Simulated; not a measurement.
# Pr3Ga3Mg3, r2SCAN: a self-consistent calculation at fixed positions

Program: an electronic-structure code (development build), plane waves with its own PAW datasets. The cell is strained, with displaced atoms. It was generated, and needn't be a real material.

## Input

Lengths are in Å, energies in eV and positions fractional. Keys for the starting density, mixing and convergence are left out.

```yaml
crystal:
  lattice:
    - [3.874079, 6.632009, 0.013836]
    - [-3.827307, 6.605006, -0.014864]
    - [0.017387, -0.000359, 4.648731]
  atoms:
    - { symbol: Pr, position: [0.442174, 0.587685, 0.018247] }
    - { symbol: Pr, position: [0.544201, 0.995309, 0.057167] }
    - { symbol: Pr, position: [0.026214, 0.42493, 0.978816] }
    - { symbol: Ga, position: [0.01878, 0.028326, 0.988455] }
    - { symbol: Ga, position: [0.31226, 0.324793, 0.534595] }
    - { symbol: Ga, position: [0.66629, 0.694503, 0.532854] }
    - { symbol: Mg, position: [0.791659, 0.214335, 0.460019] }
    - { symbol: Mg, position: [0.247116, 0.983436, 0.445986] }
    - { symbol: Mg, position: [0.001995, 0.763769, 0.550724] }
kpoints:
  mp_grid: { grid: [3, 3, 4], shift: [0.5, 0.5, 0.0] }
magnetization:
  spin_polarized: false
scf:
  occupations: { method: fermi_dirac }
  lower_state_search: standard
hamiltonian:
  pseudopotentials: { kind: paw }
  xc: r2scan
basis:
  ecutwfc: 500
```

## Result

- Free energy: -37994.8293 eV per cell, -4221.6477 eV per atom (its zero depends on the PAW datasets)
- Energy extrapolated to zero smearing: -37994.3006 eV per cell
- Valence electrons: 108
- k-points at the start of the run: 19
- Spin: not polarised

Electrons near each atom are the smooth valence density's integral over a sphere (radii in Å: Pr 1.40, Ga 1.40, Mg 1.40). The spheres may overlap, only waves up to 11 Å⁻¹ are summed, and the values aren't ionic charges.

| Atom | Electrons |
|---|---|
| Pr 1 | 10.32 |
| Pr 2 | 10.38 |
| Pr 3 | 10.39 |
| Ga 4 | 12.02 |
| Ga 5 | 12.03 |
| Ga 6 | 12.04 |
| Mg 7 | 8.85 |
| Mg 8 | 9.01 |
| Mg 9 | 8.87 |

Long-wave Fourier components of the smooth valence density, as its integral over the cell times exp(-iG·r), in electrons:

| h k l | d, Å | Re | Im |
|---|---|---|---|
| 1 0 0 | 6.677 | 3.21 | -5.19 |
| 0 1 0 | 6.636 | 6.21 | 0.65 |
| 1 1 0 | 6.618 | -3.01 | -6.53 |
| 0 0 1 | 4.649 | -8.97 | 0.27 |
| 1 -1 0 | 3.850 | 15.3 | 3.89 |
| 2 1 0 | 3.840 | 16.7 | 5.45 |
| 1 0 1 | 3.826 | 3.47 | 2.64 |
| 0 1 -1 | 3.819 | 5.52 | 4.25 |
| 1 2 0 | 3.817 | 17.0 | -7.86 |
| 1 1 -1 | 3.804 | 11.4 | -1.22 |
| 1 0 -1 | 3.804 | 3.11 | -7.46 |
| 1 1 1 | 3.804 | 2.91 | -7.94 |
| 0 1 1 | 3.796 | -0.41 | -8.99 |
| 2 0 0 | 3.338 | 7.52 | -1.80 |

This state isn't known to be the ground state.
